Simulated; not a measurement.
# Cs2PdC2, PBEsol: a self-consistent calculation at fixed positions

Program: an electronic-structure code (development build), plane waves with its own PAW datasets. The cell is disordered. It was generated, and needn't be a real material.

## Input

Lengths are in Å, energies in eV and positions fractional. Keys for the starting density, mixing and convergence are left out.

```yaml
crystal:
  lattice:
    - [5.247524, 1.196728, -1.053349]
    - [-1.122994, 5.011705, -0.310406]
    - [-0.121348, 1.076012, 5.314291]
  atoms:
    - { symbol: Cs, position: [0.119502, 0.345137, 0.68348] }
    - { symbol: Cs, position: [0.584166, 0.874577, 0.474901] }
    - { symbol: Pd, position: [0.626903, 0.47092, 0.067506] }
    - { symbol: C, position: [0.169513, 0.626664, 0.125135] }
    - { symbol: C, position: [0.579724, 0.062761, 0.947597] }
kpoints:
  mp_grid: { grid: [4, 4, 4], shift: [0.0, 0.0, 0.5] }
magnetization:
  spin_polarized: false
scf:
  occupations: { method: methfessel_paxton, width: 0.0438 }
  lower_state_search: "off"
hamiltonian:
  pseudopotentials: { kind: paw }
  xc: pbesol
basis:
  ecutwfc: 420
```

## Result

- Free energy: -18560.5505 eV per cell, -3712.1101 eV per atom (its zero depends on the PAW datasets)
- Energy extrapolated to zero smearing: -18560.5506 eV per cell
- Valence electrons: 44
- k-points at the start of the run: 32
- Spin: not polarised

Electrons near each atom are the smooth valence density's integral over a sphere (radii in Å: Cs 1.40, Pd 1.40, C 1.06). The spheres may overlap, only waves up to 11 Å⁻¹ are summed, and the values aren't ionic charges.

| Atom | Electrons |
|---|---|
| Cs 1 | 6.70 |
| Cs 2 | 6.71 |
| Pd 3 | 16.98 |
| C 4 | 3.03 |
| C 5 | 3.13 |

Long-wave Fourier components of the smooth valence density, as its integral over the cell times exp(-iG·r), in electrons:

| h k l | d, Å | Re | Im |
|---|---|---|---|
| 1 0 0 | 5.404 | -13.1 | 8.72 |
| 0 0 1 | 5.293 | 11.4 | -3.14 |
| 0 1 0 | 5.091 | -13.5 | -2.40 |
| 1 0 -1 | 4.151 | -13.0 | 1.60 |
| 0 1 1 | 3.965 | -8.64 | 1.51 |
| 1 1 0 | 3.781 | 1.64 | -5.00 |
| 1 -1 0 | 3.635 | 1.62 | -1.87 |
| 1 0 1 | 3.495 | -2.85 | 12.2 |
| 0 1 -1 | 3.431 | -16.1 | -7.98 |
| 1 -1 -1 | 3.355 | 9.71 | -12.5 |
| 1 1 -1 | 3.095 | 13.6 | 5.42 |
| 1 1 1 | 3.058 | 10.8 | -9.18 |
| 1 -1 1 | 2.732 | -2.40 | -12.2 |
| 2 0 0 | 2.702 | 1.17 | -18.1 |

This state isn't known to be the ground state.
